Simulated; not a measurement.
# Tb6In2N2, PBE +U: a self-consistent calculation at fixed positions

Program: an electronic-structure code (development build), plane waves with its own PAW datasets. The cell is disordered. It was generated, and needn't be a real material.

## Input

Lengths are in Å, energies in eV and positions fractional. Keys for the starting density, mixing and convergence are left out.

```yaml
crystal:
  lattice:
    - [6.136601, -0.058972, 1.315996]
    - [-0.279102, 5.989994, 0.31728]
    - [-0.646848, 0.211848, 6.746057]
  atoms:
    - { symbol: Tb, position: [0.348147, 0.414246, 0.698785], spin: 6.0 }
    - { symbol: Tb, position: [0.722011, 0.010661, 0.41965], spin: 6.0 }
    - { symbol: Tb, position: [0.307295, 0.757727, 0.320351], spin: 6.0 }
    - { symbol: Tb, position: [0.966308, 0.622097, 0.037106], spin: 6.0 }
    - { symbol: Tb, position: [0.178704, 0.246254, 0.308641], spin: 6.0 }
    - { symbol: Tb, position: [0.86159, 0.521212, 0.597655], spin: 6.0 }
    - { symbol: In, position: [0.53514, 0.464719, 0.055351] }
    - { symbol: In, position: [0.037324, 0.100581, 0.938955] }
    - { symbol: "N", position: [0.732917, 0.902798, 0.788442] }
    - { symbol: "N", position: [0.525632, 0.089243, 0.108436] }
kpoints:
  mp_grid: { grid: [3, 3, 3], shift: [0.5, 0.5, 0.0] }
magnetization:
  spin_polarized: true
scf:
  occupations: { method: fermi_dirac }
hamiltonian:
  pseudopotentials: { kind: paw }
  xc: pbe
  hubbard: { projectors: atomic, sites: [{ species: Tb, l: f, u_eff: 6.83 }] }
basis:
  ecutwfc: 420
```

## Result

- Free energy: -71618.3557 eV per cell, -7161.8356 eV per atom (its zero depends on the PAW datasets)
- Energy extrapolated to zero smearing: -71618.2008 eV per cell
- Valence electrons: 150
- k-points at the start of the run: 14
- Spin: collinear
- Total spin moment of the cell: about 39.6 μB

Electrons near each atom are the smooth valence density's integral over a sphere (radii in Å: Tb 1.40, In 1.40, N 1.02). The spheres may overlap, only waves up to 11 Å⁻¹ are summed, and the values aren't ionic charges. The spin moments are the program's own, from other spheres that don't overlap.

| Atom | Electrons | Spin moment, μB |
|---|---|---|
| Tb 1 | 16.85 | 6.30 |
| Tb 2 | 16.71 | 6.09 |
| Tb 3 | 16.87 | 6.14 |
| Tb 4 | 16.83 | 6.18 |
| Tb 5 | 16.98 | 6.23 |
| Tb 6 | 16.77 | 6.26 |
| In 7 | 11.72 | 0.00 |
| In 8 | 11.52 | 0.01 |
| N 9 | 4.39 | -0.24 |
| N 10 | 4.51 | 0.01 |

Long-wave Fourier components of the smooth valence density, as its integral over the cell times exp(-iG·r), in electrons:

| h k l | d, Å | Re | Im |
|---|---|---|---|
| 0 0 1 | 6.705 | -4.37 | -15.3 |
| 1 0 0 | 6.226 | 10.5 | -6.28 |
| 0 1 0 | 5.973 | -18.6 | -4.77 |
| 1 0 1 | 4.861 | -7.08 | 0.33 |
| 0 1 1 | 4.684 | -0.56 | -16.8 |
| 1 -1 0 | 4.432 | 9.34 | 7.90 |
| 1 0 -1 | 4.313 | 21.3 | -5.94 |
| 0 1 -1 | 4.265 | -10.3 | 19.7 |
| 1 1 0 | 4.197 | -12.9 | 12.7 |
| 1 1 1 | 3.818 | -0.59 | -3.86 |
| 1 -1 1 | 3.724 | 18.3 | -3.77 |
| 1 -1 -1 | 3.672 | 4.51 | -34.0 |
| 0 0 2 | 3.353 | 4.53 | 2.36 |
| 1 1 -1 | 3.344 | 15.1 | 2.01 |

This state isn't known to be the ground state. An open f shell has many self-consistent states, and a run often ends in a higher one.
